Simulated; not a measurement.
# Y2Te2K2Se8, r2SCAN: a self-consistent calculation at fixed positions

Program: an electronic-structure code (development build), plane waves with its own PAW datasets. The cell is a known structure type with other elements put in, at an estimated volume. It was generated, and needn't be a real material.

## Input

Lengths are in Å, energies in eV and positions fractional. Keys for the starting density, mixing and convergence are left out.

```yaml
crystal:
  lattice:
    - [6.770999, 0.0, 0.0]
    - [0.0, 6.995365, 0.0]
    - [-2.813799, 0.0, 8.624112]
  atoms:
    - { symbol: "Y", position: [0.23042, 0.48217, 0.55148] }
    - { symbol: "Y", position: [0.76958, 0.98217, 0.44852] }
    - { symbol: Te, position: [0.77893, 0.51702, 0.67611] }
    - { symbol: Te, position: [0.22107, 0.01702, 0.32389] }
    - { symbol: K, position: [0.26569, 0.5009, 0.06317] }
    - { symbol: K, position: [0.73431, 0.0009, 0.93683] }
    - { symbol: Se, position: [0.5771, 0.5186, 0.83662] }
    - { symbol: Se, position: [0.4229, 0.0186, 0.16338] }
    - { symbol: Se, position: [0.0282, 0.75584, 0.7201] }
    - { symbol: Se, position: [0.9718, 0.25584, 0.2799] }
    - { symbol: Se, position: [0.9861, 0.24658, 0.70269] }
    - { symbol: Se, position: [0.0139, 0.74658, 0.29731] }
    - { symbol: Se, position: [0.56673, 0.5804, 0.42636] }
    - { symbol: Se, position: [0.43327, 0.0804, 0.57364] }
kpoints:
  mp_grid: { grid: [3, 3, 2], shift: [0.0, 0.0, 0.0] }
magnetization:
  spin_polarized: false
scf:
  occupations: { method: fermi_dirac }
  lower_state_search: "off"
hamiltonian:
  pseudopotentials: { kind: paw }
  xc: r2scan
basis:
  ecutwfc: 500
```

## Result

- Free energy: -68625.9473 eV per cell, -4901.8534 eV per atom (its zero depends on the PAW datasets)
- Energy extrapolated to zero smearing: -68625.9032 eV per cell
- Valence electrons: 200
- k-points at the start of the run: 8
- Spin: not polarised

Electrons near each atom are the smooth valence density's integral over a sphere (radii in Å: Y 1.40, Te 1.40, K 1.40, Se 1.40). The spheres may overlap, only waves up to 11 Å⁻¹ are summed, and the values aren't ionic charges.

| Atom | Electrons |
|---|---|
| Y 1 | 8.76 |
| Y 2 | 8.76 |
| Te 3 | 14.66 |
| Te 4 | 14.66 |
| K 5 | 7.80 |
| K 6 | 7.80 |
| Se 7 | 15.29 |
| Se 8 | 15.29 |
| Se 9 | 15.27 |
| Se 10 | 15.27 |
| Se 11 | 15.29 |
| Se 12 | 15.29 |
| Se 13 | 15.28 |
| Se 14 | 15.28 |

Long-wave Fourier components of the smooth valence density, as its integral over the cell times exp(-iG·r), in electrons:

| h k l | d, Å | Re | Im |
|---|---|---|---|
| 0 0 1 | 8.624 | -42.6 | 0.00 |
| 1 0 0 | 6.437 | 10.9 | 0.00 |
| 1 0 -1 | 6.154 | 18.8 | 0.00 |
| 0 1 1 | 5.433 | 0.68 | -34.3 |
| 0 1 -1 | 5.433 | -0.68 | 34.3 |
| 1 1 0 | 4.737 | -3.89 | -18.0 |
| 1 -1 0 | 4.737 | 3.89 | -18.0 |
| 1 1 -1 | 4.620 | 8.85 | 3.81 |
| 1 -1 -1 | 4.620 | -8.85 | 3.81 |
| 1 0 1 | 4.529 | -33.1 | 0.00 |
| 0 0 2 | 4.312 | -36.3 | 0.00 |
| 1 0 -2 | 4.242 | -32.3 | 0.00 |
| 1 1 1 | 3.802 | 1.38 | 17.2 |
| 1 -1 1 | 3.802 | -1.38 | 17.2 |

This state isn't known to be the ground state.
